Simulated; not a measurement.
# Si2Ag2Sr, PBE: a self-consistent calculation at fixed positions

Program: an electronic-structure code (development build), plane waves with its own PAW datasets. The cell matches entry 7209362 of the Crystallography Open Database, at 0.983 times its volume per atom.

## Input

Lengths are in Å, energies in eV and positions fractional. Keys for the starting density, mixing and convergence are left out.

```yaml
crystal:
  lattice:
    - [0.0, 4.355324, 0.0]
    - [4.355324, 0.0, 0.0]
    - [2.177662, 2.177662, -5.210479]
  atoms:
    - { symbol: Si, position: [0.389, 0.389, 0.222] }
    - { symbol: Si, position: [0.611, 0.611, 0.778] }
    - { symbol: Ag, position: [0.75, 0.25, 0.5] }
    - { symbol: Ag, position: [0.25, 0.75, 0.5] }
    - { symbol: Sr, position: [0.0, 0.0, 0.0] }
kpoints:
  mp_grid: { grid: [5, 5, 4], shift: [0.5, 0.5, 0.5] }
magnetization:
  spin_polarized: false
scf:
  occupations: { method: fermi_dirac }
  lower_state_search: "off"
hamiltonian:
  pseudopotentials: { kind: paw }
  xc: pbe
basis:
  ecutwfc: 420
```

## Result

- Free energy: -19998.4497 eV per cell, -3999.6899 eV per atom (its zero depends on the PAW datasets)
- Energy extrapolated to zero smearing: -19998.4193 eV per cell
- Valence electrons: 56
- k-points at the start of the run: 30
- Spin: not polarised

Electrons near each atom are the smooth valence density's integral over a sphere (radii in Å: Si 1.40, Ag 1.40, Sr 1.40). The spheres may overlap, only waves up to 11 Å⁻¹ are summed, and the values aren't ionic charges.

| Atom | Electrons |
|---|---|
| Si 1 | 3.43 |
| Si 2 | 3.43 |
| Ag 3 | 18.20 |
| Ag 4 | 18.20 |
| Sr 5 | 8.09 |

Long-wave Fourier components of the smooth valence density, as its integral over the cell times exp(-iG·r), in electrons:

| h k l | d, Å | Re | Im |
|---|---|---|---|
| 0 0 1 | 5.210 | -24.4 | 0.00 |
| 0 1 0 | 4.019 | 3.12 | 0.00 |
| 0 1 1 | 4.019 | 3.11 | 0.00 |
| 1 0 0 | 4.019 | 3.12 | 0.00 |
| 1 0 1 | 4.019 | 3.11 | 0.00 |
| 1 1 1 | 3.080 | -18.7 | 0.00 |
| 1 -1 0 | 3.080 | -18.7 | 0.00 |
| 0 1 2 | 2.716 | 4.76 | 0.00 |
| 0 1 -1 | 2.716 | 4.76 | 0.00 |
| 1 0 2 | 2.716 | 4.76 | 0.00 |
| 1 0 -1 | 2.716 | 4.76 | 0.00 |
| 1 1 0 | 2.651 | 27.0 | 0.00 |
| 1 1 2 | 2.651 | 27.0 | 0.00 |
| 1 -1 1 | 2.651 | 27.0 | 0.00 |

This state isn't known to be the ground state.
